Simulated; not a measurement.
# S2Ag2Cu2Hg, LDA +U: a self-consistent calculation at fixed positions

Program: an electronic-structure code (development build), plane waves with its own PAW datasets. The cell is a crystal's, with a point defect. It was generated, and needn't be a real material.

## Input

Lengths are in Å, energies in eV and positions fractional. Keys for the starting density, mixing and convergence are left out.

```yaml
crystal:
  lattice:
    - [2.243643, 3.679268, 0.000988]
    - [2.243438, -3.679143, 0.002509]
    - [-0.006882, 0.001825, -8.818255]
  atoms:
    - { symbol: S, position: [0.806515, 0.204615, 0.752451] }
    - { symbol: S, position: [0.193894, 0.795889, 0.253103] }
    - { symbol: Ag, position: [0.002301, 0.00687, 0.000395] }
    - { symbol: Ag, position: [0.001871, 0.010707, 0.499091] }
    - { symbol: Cu, position: [0.474509, 0.542851, 0.749063], spin: 1.0 }
    - { symbol: Cu, position: [0.535797, 0.456636, 0.247392], spin: 1.0 }
    - { symbol: Hg, position: [0.348532, 0.689011, 0.479022] }
kpoints:
  mp_grid: { grid: [5, 5, 2], shift: [0.5, 0.5, 0.5] }
magnetization:
  spin_polarized: true
scf:
  occupations: { method: fermi_dirac, width: 0.0406 }
  lower_state_search: "off"
hamiltonian:
  pseudopotentials: { kind: paw }
  xc: lda
  hubbard:
    projectors: all-electron-ortho-atomic
    sites: [{ species: Cu, l: d, u_eff: 5.08 }]
basis:
  ecutwfc: 420
```

## Result

- Free energy: -43284.9911 eV per cell, -6183.5702 eV per atom (its zero depends on the PAW datasets)
- Energy extrapolated to zero smearing: -43284.9904 eV per cell
- Valence electrons: 108
- k-points at the start of the run: 25
- Spin: collinear, with every site's spin moment under 0.01 μB

Electrons near each atom are the smooth valence density's integral over a sphere (radii in Å: S 1.32, Ag 1.40, Cu 1.40, Hg 1.40). The spheres may overlap, only waves up to 11 Å⁻¹ are summed, and the values aren't ionic charges.

| Atom | Electrons |
|---|---|
| S 1 | 5.18 |
| S 2 | 5.47 |
| Ag 3 | 17.87 |
| Ag 4 | 18.30 |
| Cu 5 | 18.37 |
| Cu 6 | 18.36 |
| Hg 7 | 19.10 |

Long-wave Fourier components of the smooth valence density, as its integral over the cell times exp(-iG·r), in electrons:

| h k l | d, Å | Re | Im |
|---|---|---|---|
| 0 0 1 | 8.818 | -18.4 | -2.54 |
| 0 0 2 | 4.409 | 4.83 | 3.72 |
| 1 0 0 | 3.831 | -8.30 | -11.4 |
| 0 1 0 | 3.831 | -5.20 | 12.0 |
| 1 -1 0 | 3.679 | 43.5 | 12.4 |
| 0 1 -1 | 3.516 | 5.50 | -13.3 |
| 1 0 -1 | 3.515 | 9.60 | 10.7 |
| 1 0 1 | 3.512 | 6.31 | 12.2 |
| 0 1 1 | 3.512 | 4.72 | -12.2 |
| 1 -1 1 | 3.396 | -8.50 | -10.6 |
| 1 -1 -1 | 3.395 | 23.3 | -13.2 |
| 0 0 3 | 2.939 | -11.6 | -5.02 |
| 0 1 -2 | 2.894 | 49.5 | 9.90 |
| 1 0 -2 | 2.893 | 41.5 | -9.66 |

This state isn't known to be the ground state.
